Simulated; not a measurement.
# Si2Al2Sr3, a composed functional: a self-consistent calculation at fixed positions

Program: an electronic-structure code (development build), plane waves with its own PAW datasets. The cell is strained, with displaced atoms. It was generated, and needn't be a real material.

## Input

Lengths are in Å, energies in eV and positions fractional. Keys for the starting density, mixing and convergence are left out.

```yaml
crystal:
  lattice:
    - [-0.048513, -0.032833, 4.858925]
    - [4.182035, -0.001671, -0.040922]
    - [2.111375, 9.519539, -2.514537]
  atoms:
    - { symbol: Si, position: [0.390493, 0.567243, 0.746251] }
    - { symbol: Si, position: [0.552468, 0.40565, 0.279112] }
    - { symbol: Al, position: [0.51348, 0.04798, 0.868616] }
    - { symbol: Al, position: [0.580438, 0.952784, 0.117705] }
    - { symbol: Sr, position: [0.982779, 0.497149, 0.015481] }
    - { symbol: Sr, position: [0.168835, 0.818435, 0.371868] }
    - { symbol: Sr, position: [0.857096, 0.158007, 0.655808] }
kpoints:
  mp_grid: { grid: [3, 3, 1], shift: [0, 0, 0] }
magnetization:
  spin_polarized: false
scf:
  occupations: { method: methfessel_paxton, width: 0.089 }
hamiltonian:
  pseudopotentials: { kind: paw }
  xc: { preset: r2scan0, exx: 0.325 }
basis:
  ecutwfc: 500
```

## Result

The hybrid ran on the mesh above. Its free energy and density were then corrected to a 4×5×2 mesh, by adding the change that an r2SCAN run showed between the two meshes.

- Free energy: -13024.4138 eV per cell, -1860.6305 eV per atom (its zero depends on the PAW datasets)
- Valence electrons: 44
- k-points at the start of the run: 5
- Spin: not polarised

Electrons near each atom are the smooth valence density's integral over a sphere (radii in Å: Si 1.40, Al 1.40, Sr 1.40). The spheres may overlap, only waves up to 11 Å⁻¹ are summed, and the values aren't ionic charges.

| Atom | Electrons |
|---|---|
| Si 1 | 3.35 |
| Si 2 | 3.19 |
| Al 3 | 2.39 |
| Al 4 | 2.14 |
| Sr 5 | 8.06 |
| Sr 6 | 8.01 |
| Sr 7 | 8.02 |

Long-wave Fourier components of the smooth valence density, as its integral over the cell times exp(-iG·r), in electrons:

| h k l | d, Å | Re | Im |
|---|---|---|---|
| 0 0 1 | 9.503 | 0.70 | 0.30 |
| 0 0 2 | 4.752 | -1.04 | -0.01 |
| 1 0 -1 | 4.722 | 6.42 | 1.80 |
| 1 0 0 | 4.691 | 7.10 | 0.24 |
| 0 1 0 | 4.085 | -1.58 | 0.01 |
| 0 1 1 | 4.083 | -0.83 | 0.50 |
| 1 0 -2 | 3.881 | -2.20 | 2.18 |
| 1 0 1 | 3.830 | -4.54 | 2.50 |
| 0 1 -1 | 3.491 | -13.0 | -2.06 |
| 0 1 2 | 3.488 | -11.8 | 1.85 |
| 1 -1 -1 | 3.201 | 5.68 | -0.79 |
| 0 0 3 | 3.168 | 13.4 | -3.95 |
| 1 1 0 | 3.139 | 6.12 | 0.39 |
| 1 -1 -2 | 3.041 | -13.9 | -1.65 |

This state isn't known to be the ground state.
